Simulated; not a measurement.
# K2TiF6Sn3Ge3, a composed functional +U: a self-consistent calculation at fixed positions

Program: an electronic-structure code (development build), plane waves with its own PAW datasets. The cell is a stack of two films. It was generated, and needn't be a real material.

## Input

Lengths are in Å, energies in eV and positions fractional. Keys for the starting density, mixing and convergence are left out.

```yaml
crystal:
  lattice:
    - [4.476963, 0.022635, 0.039596]
    - [0.029772, 5.831109, -0.011898]
    - [0.10233, -0.023377, 11.520229]
  atoms:
    - { symbol: K, position: [0.153727, 0.177855, 0.188606] }
    - { symbol: K, position: [0.772155, 0.657474, 0.351836] }
    - { symbol: Ti, position: [0.460671, 0.670348, 0.038858] }
    - { symbol: F, position: [0.68588, 0.911057, 0.109585] }
    - { symbol: F, position: [0.687157, 0.435524, 0.10763] }
    - { symbol: F, position: [0.679897, 0.179773, 0.375055] }
    - { symbol: F, position: [0.248039, 0.395117, 0.437826] }
    - { symbol: F, position: [0.264653, 0.92343, 0.437527] }
    - { symbol: F, position: [0.230379, 0.680592, 0.184939] }
    - { symbol: Sn, position: [0.986456, 0.061499, 0.565168] }
    - { symbol: Sn, position: [0.491461, 0.570698, 0.727857] }
    - { symbol: Sn, position: [0.979745, 0.083047, 0.886903] }
    - { symbol: Ge, position: [0.985746, 0.563205, 0.560443] }
    - { symbol: Ge, position: [0.500087, 0.055192, 0.72649] }
    - { symbol: Ge, position: [0.997251, 0.568173, 0.898372] }
kpoints:
  mp_grid: { grid: [4, 3, 2], shift: [0.0, 0.5, 0.5] }
magnetization:
  spin_polarized: false
scf:
  occupations: { method: fermi_dirac }
  lower_state_search: "off"
hamiltonian:
  pseudopotentials: { kind: paw }
  xc:
    exchange: { pbe: { weight: 1.0, kappa: 0.642, mu: 0.2641 } }
    correlation: pbesol
  hubbard:
    projectors: all-electron-ortho-atomic
    sites: [{ species: Ti, l: d, u: 7.15, j: 0.69 }]
basis:
  ecutwfc: 420
```

## Result

- Free energy: -41635.5623 eV per cell, -2775.7042 eV per atom (its zero depends on the PAW datasets)
- Energy extrapolated to zero smearing: -41635.4640 eV per cell
- Valence electrons: 156
- k-points at the start of the run: 12
- Spin: not polarised

Electrons near each atom are the smooth valence density's integral over a sphere (radii in Å: K 1.40, Ti 1.40, F 0.96, Sn 1.40, Ge 1.40). The spheres may overlap, only waves up to 11 Å⁻¹ are summed, and the values aren't ionic charges.

| Atom | Electrons |
|---|---|
| K 1 | 7.81 |
| K 2 | 7.88 |
| Ti 3 | 11.12 |
| F 4 | 6.71 |
| F 5 | 6.71 |
| F 6 | 6.61 |
| F 7 | 6.63 |
| F 8 | 6.67 |
| F 9 | 6.70 |
| Sn 10 | 12.13 |
| Sn 11 | 12.17 |
| Sn 12 | 12.15 |
| Ge 13 | 12.76 |
| Ge 14 | 12.81 |
| Ge 15 | 12.86 |

Eigenvalues of the Hubbard occupation matrices (for one spin):

- Ti 3 3d: 0.07 0.08 0.13 0.20 0.57

Long-wave Fourier components of the smooth valence density, as its integral over the cell times exp(-iG·r), in electrons:

| h k l | d, Å | Re | Im |
|---|---|---|---|
| 0 0 1 | 11.519 | -2.74 | 11.0 |
| 0 1 0 | 5.831 | -5.98 | 8.62 |
| 0 0 2 | 5.759 | 7.91 | -4.73 |
| 0 1 -1 | 5.211 | -8.17 | 6.84 |
| 0 1 1 | 5.194 | -3.80 | 12.5 |
| 1 0 0 | 4.476 | 10.4 | 0.44 |
| 1 0 1 | 4.197 | -8.66 | 8.30 |
| 1 0 -1 | 4.147 | -7.54 | 2.83 |
| 0 1 -2 | 4.106 | -13.4 | 4.75 |
| 0 1 2 | 4.089 | -0.14 | 6.21 |
| 0 0 3 | 3.840 | -13.2 | -10.7 |
| 1 1 0 | 3.568 | 0.51 | -5.92 |
| 1 0 2 | 3.565 | 25.6 | 13.9 |
| 1 -1 0 | 3.533 | -3.53 | 7.39 |

This state isn't known to be the ground state.
